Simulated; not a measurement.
# CaCd2Sb2, a composed functional: a self-consistent calculation at fixed positions

Program: an electronic-structure code (development build), plane waves with its own PAW datasets. The cell is a crystal's, with a point defect. It was generated, and needn't be a real material.

## Input

Lengths are in Å, energies in eV and positions fractional. Keys for the starting density, mixing and convergence are left out.

```yaml
crystal:
  lattice:
    - [2.35471, 4.073115, 0.001802]
    - [-2.347596, 4.069007, -0.005869]
    - [0.012534, -0.003837, 7.702633]
  atoms:
    - { symbol: Ca, position: [0.302824, 0.341098, 0.611827] }
    - { symbol: Cd, position: [0.629363, 0.698747, 0.396964] }
    - { symbol: Sb, position: [0.330359, 0.300912, 0.276296] }
    - { symbol: Sb, position: [0.6399, 0.607947, 0.772895] }
    - { symbol: Cd, position: [0.027836, 0.988018, 0.022818] }
kpoints:
  mp_grid: { grid: [5, 5, 3], shift: [0.5, 0.5, 0.0] }
magnetization:
  spin_polarized: false
scf:
  occupations: { method: methfessel_paxton, width: 0.0831 }
  lower_state_search: "off"
hamiltonian:
  pseudopotentials: { kind: paw }
  xc: { exchange: slater, correlation: pbe }
basis:
  ecutwfc: 420
```

## Result

- Free energy: -30433.1845 eV per cell, -6086.6369 eV per atom (its zero depends on the PAW datasets)
- Energy extrapolated to zero smearing: -30433.1844 eV per cell
- Valence electrons: 80
- k-points at the start of the run: 38
- Spin: not polarised

Electrons near each atom are the smooth valence density's integral over a sphere (radii in Å: Ca 1.40, Cd 1.40, Sb 1.40). The spheres may overlap, only waves up to 11 Å⁻¹ are summed, and the values aren't ionic charges.

| Atom | Electrons |
|---|---|
| Ca 1 | 8.71 |
| Cd 2 | 18.82 |
| Sb 3 | 13.20 |
| Sb 4 | 13.16 |
| Cd 5 | 18.48 |

Long-wave Fourier components of the smooth valence density, as its integral over the cell times exp(-iG·r), in electrons:

| h k l | d, Å | Re | Im |
|---|---|---|---|
| 0 0 1 | 7.703 | -3.49 | -8.05 |
| 1 0 0 | 4.075 | -9.92 | 1.01 |
| 1 1 0 | 4.071 | -3.35 | -13.0 |
| 0 1 0 | 4.069 | -5.05 | 6.79 |
| 0 0 2 | 3.851 | -0.11 | 10.4 |
| 1 0 1 | 3.606 | 17.8 | -2.84 |
| 0 1 -1 | 3.603 | 24.2 | 2.69 |
| 1 1 -1 | 3.601 | 18.5 | -4.03 |
| 1 0 -1 | 3.599 | 30.7 | -5.17 |
| 1 1 1 | 3.598 | 30.5 | 9.04 |
| 0 1 1 | 3.593 | 16.8 | -9.77 |
| 1 0 2 | 2.802 | 4.39 | -12.8 |
| 0 1 -2 | 2.802 | 33.9 | 13.2 |
| 1 1 -2 | 2.799 | 0.30 | 6.59 |

This state isn't known to be the ground state.
